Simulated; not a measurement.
# Se8Ti2Ga4, PBE +U: a self-consistent calculation at fixed positions

Program: an electronic-structure code (development build), plane waves with its own PAW datasets. The cell is a known structure type with other elements put in, then strained and with its atoms displaced. It was generated, and needn't be a real material.

## Input

Lengths are in Å, energies in eV and positions fractional. Keys for the starting density, mixing and convergence are left out.

```yaml
crystal:
  lattice:
    - [-2.943433, 2.941134, 5.572864]
    - [5.875409, -0.005053, -0.003378]
    - [2.933326, 8.793471, -5.562406]
  atoms:
    - { symbol: Se, position: [0.273837, 0.284525, 0.094322] }
    - { symbol: Se, position: [0.800551, 0.308839, 0.559303] }
    - { symbol: Se, position: [0.190764, 0.068269, 0.447123] }
    - { symbol: Se, position: [0.696486, 0.084311, 0.920863] }
    - { symbol: Se, position: [0.042653, 0.902684, 0.803579] }
    - { symbol: Se, position: [0.510877, 0.899904, 0.283095] }
    - { symbol: Se, position: [0.483431, 0.651427, 0.656154] }
    - { symbol: Se, position: [0.934701, 0.660595, 0.166631] }
    - { symbol: Ti, position: [0.369892, 0.704326, 0.866692], spin: 1.0 }
    - { symbol: Ti, position: [0.886776, 0.772553, 0.387933], spin: -1.0 }
    - { symbol: Ga, position: [0.137121, 0.226804, 0.626612] }
    - { symbol: Ga, position: [0.63477, 0.276444, 0.096816] }
    - { symbol: Ga, position: [0.9804, 0.005827, 0.982969] }
    - { symbol: Ga, position: [0.448874, 0.977537, 0.5064] }
kpoints:
  mp_grid: { grid: [3, 4, 2], shift: [0.5, 0.5, 0.0] }
magnetization:
  spin_polarized: true
scf:
  occupations: { method: cold, width: 0.0275 }
hamiltonian:
  pseudopotentials: { kind: paw }
  xc: pbe
  hubbard:
    sites: [{ species: Ti, l: d, u_eff: 5.17 }]
    projectors: all-electron-ortho-atomic
basis:
  ecutwfc: 420
```

## Result

- Free energy: -63883.7485 eV per cell, -4563.1249 eV per atom (its zero depends on the PAW datasets)
- Energy extrapolated to zero smearing: -63883.7485 eV per cell
- Valence electrons: 204
- k-points at the start of the run: 12
- Spin: collinear

Electrons near each atom are the smooth valence density's integral over a sphere (radii in Å: Se 1.40, Ti 1.40, Ga 1.40). The spheres may overlap, only waves up to 11 Å⁻¹ are summed, and the values aren't ionic charges. The spin moments are the program's own, from other spheres that don't overlap.

| Atom | Electrons | Spin moment, μB |
|---|---|---|
| Se 1 | 15.03 | -0.01 |
| Se 2 | 15.05 | 0.01 |
| Se 3 | 15.60 | 0.01 |
| Se 4 | 15.25 | -0.01 |
| Se 5 | 15.18 | -0.01 |
| Se 6 | 14.96 | 0.02 |
| Se 7 | 15.14 | -0.02 |
| Se 8 | 15.05 | 0.01 |
| Ti 9 | 10.53 | 1.57 |
| Ti 10 | 10.79 | -1.38 |
| Ga 11 | 12.04 | -0.01 |
| Ga 12 | 11.88 | 0.00 |
| Ga 13 | 12.51 | 0.00 |
| Ga 14 | 12.63 | -0.01 |

Long-wave Fourier components of the smooth valence density, as its integral over the cell times exp(-iG·r), in electrons:

| h k l | d, Å | Re | Im |
|---|---|---|---|
| 0 0 1 | 10.374 | -1.15 | 2.83 |
| 1 0 0 | 6.279 | 2.34 | -1.99 |
| 1 0 -1 | 5.569 | -0.53 | 7.17 |
| 1 -1 -1 | 5.199 | 36.1 | -5.77 |
| 1 0 1 | 5.195 | 14.7 | 13.4 |
| 0 1 0 | 5.194 | 44.3 | -1.97 |
| 0 0 2 | 5.187 | 24.2 | -13.6 |
| 1 -1 0 | 5.119 | 7.01 | -4.75 |
| 0 1 1 | 5.110 | -1.59 | -1.87 |
| 1 -1 -2 | 4.287 | 0.82 | 1.02 |
| 0 1 -1 | 4.287 | -3.03 | -5.24 |
| 1 0 -2 | 4.162 | 5.92 | -2.24 |
| 1 -1 1 | 4.155 | -20.6 | 10.0 |
| 0 1 2 | 4.148 | -16.5 | 1.07 |

This state isn't known to be the ground state.
